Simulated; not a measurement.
# Sb4Mg4Cu4, a composed functional +U: a self-consistent calculation at fixed positions

Program: an electronic-structure code (development build), plane waves with its own PAW datasets. The cell is strained, with displaced atoms. It was generated, and needn't be a real material.

## Input

Lengths are in Å, energies in eV and positions fractional. Keys for the starting density, mixing and convergence are left out.

```yaml
crystal:
  lattice:
    - [-6.296229, 3.246073, 3.325177]
    - [2.842174, -3.180974, 5.973374]
    - [3.111572, 3.26545, -0.092461]
  atoms:
    - { symbol: Sb, position: [0.015687, 0.979857, 0.003696] }
    - { symbol: Sb, position: [0.999688, 0.505514, 0.488641] }
    - { symbol: Sb, position: [0.505143, 0.74215, 0.264779] }
    - { symbol: Sb, position: [0.500788, 0.246761, 0.787266] }
    - { symbol: Mg, position: [0.245385, 0.380034, 0.118361] }
    - { symbol: Mg, position: [0.241163, 0.87544, 0.61092] }
    - { symbol: Mg, position: [0.742496, 0.125095, 0.37769] }
    - { symbol: Mg, position: [0.749374, 0.613486, 0.847089] }
    - { symbol: Cu, position: [0.126387, 0.200332, 0.560183] }
    - { symbol: Cu, position: [0.117781, 0.684253, 0.062429] }
    - { symbol: Cu, position: [0.629216, 0.93994, 0.810174] }
    - { symbol: Cu, position: [0.636911, 0.446738, 0.31538] }
kpoints:
  mp_grid: { grid: [3, 3, 4], shift: [0.0, 0.0, 0.0] }
magnetization:
  spin_polarized: false
scf:
  occupations: { method: fermi_dirac }
  lower_state_search: "off"
hamiltonian:
  pseudopotentials: { kind: paw }
  xc: { exchange: r2scan, correlation: pbesol }
  hubbard: { projectors: atomic, sites: [{ species: Cu, l: d, u_eff: 2.04 }] }
basis:
  ecutwfc: 500
```

## Result

- Free energy: -60293.4288 eV per cell, -5024.4524 eV per atom (its zero depends on the PAW datasets)
- Energy extrapolated to zero smearing: -60293.4083 eV per cell
- Valence electrons: 176
- k-points at the start of the run: 19
- Spin: not polarised

Electrons near each atom are the smooth valence density's integral over a sphere (radii in Å: Sb 1.40, Mg 1.40, Cu 1.40). The spheres may overlap, only waves up to 11 Å⁻¹ are summed, and the values aren't ionic charges.

| Atom | Electrons |
|---|---|
| Sb 1 | 13.24 |
| Sb 2 | 13.29 |
| Sb 3 | 13.25 |
| Sb 4 | 13.25 |
| Mg 5 | 8.87 |
| Mg 6 | 8.87 |
| Mg 7 | 8.83 |
| Mg 8 | 8.92 |
| Cu 9 | 18.62 |
| Cu 10 | 18.80 |
| Cu 11 | 18.63 |
| Cu 12 | 18.76 |

Eigenvalues of the Hubbard occupation matrices (for one spin):

- Cu 9 3d: 0.99 0.99 0.99 1.00 1.00
- Cu 10 3d: 0.99 0.99 0.99 0.99 0.99
- Cu 11 3d: 0.99 0.99 0.99 0.99 1.00
- Cu 12 3d: 0.98 0.99 0.99 0.99 0.99

Long-wave Fourier components of the smooth valence density, as the integral over the cell of the density times exp(-iG·r), in electrons:

| h k l | d, Å | Re | Im |
|---|---|---|---|
| 1 0 0 | 7.441 | 2.02 | 0.95 |
| 0 1 0 | 7.221 | -3.09 | 1.93 |
| 1 -1 0 | 5.683 | -0.76 | -3.32 |
| 1 1 0 | 4.794 | -2.60 | 0.54 |
| 0 0 1 | 4.327 | -0.41 | -0.61 |
| 1 0 -1 | 4.291 | -0.29 | -0.49 |
| 0 1 -1 | 3.900 | -0.23 | -3.73 |
| 2 0 0 | 3.721 | 8.91 | -68.3 |
| 1 1 -1 | 3.703 | 14.0 | 67.4 |
| 1 -1 -1 | 3.675 | -0.07 | -5.64 |
| 0 2 0 | 3.610 | 1.70 | 0.27 |
| 2 -1 0 | 3.561 | 0.14 | -5.01 |
| 0 1 1 | 3.549 | 12.2 | 58.8 |
| 1 -2 0 | 3.487 | 6.29 | 57.0 |

This state isn't known to be the ground state.
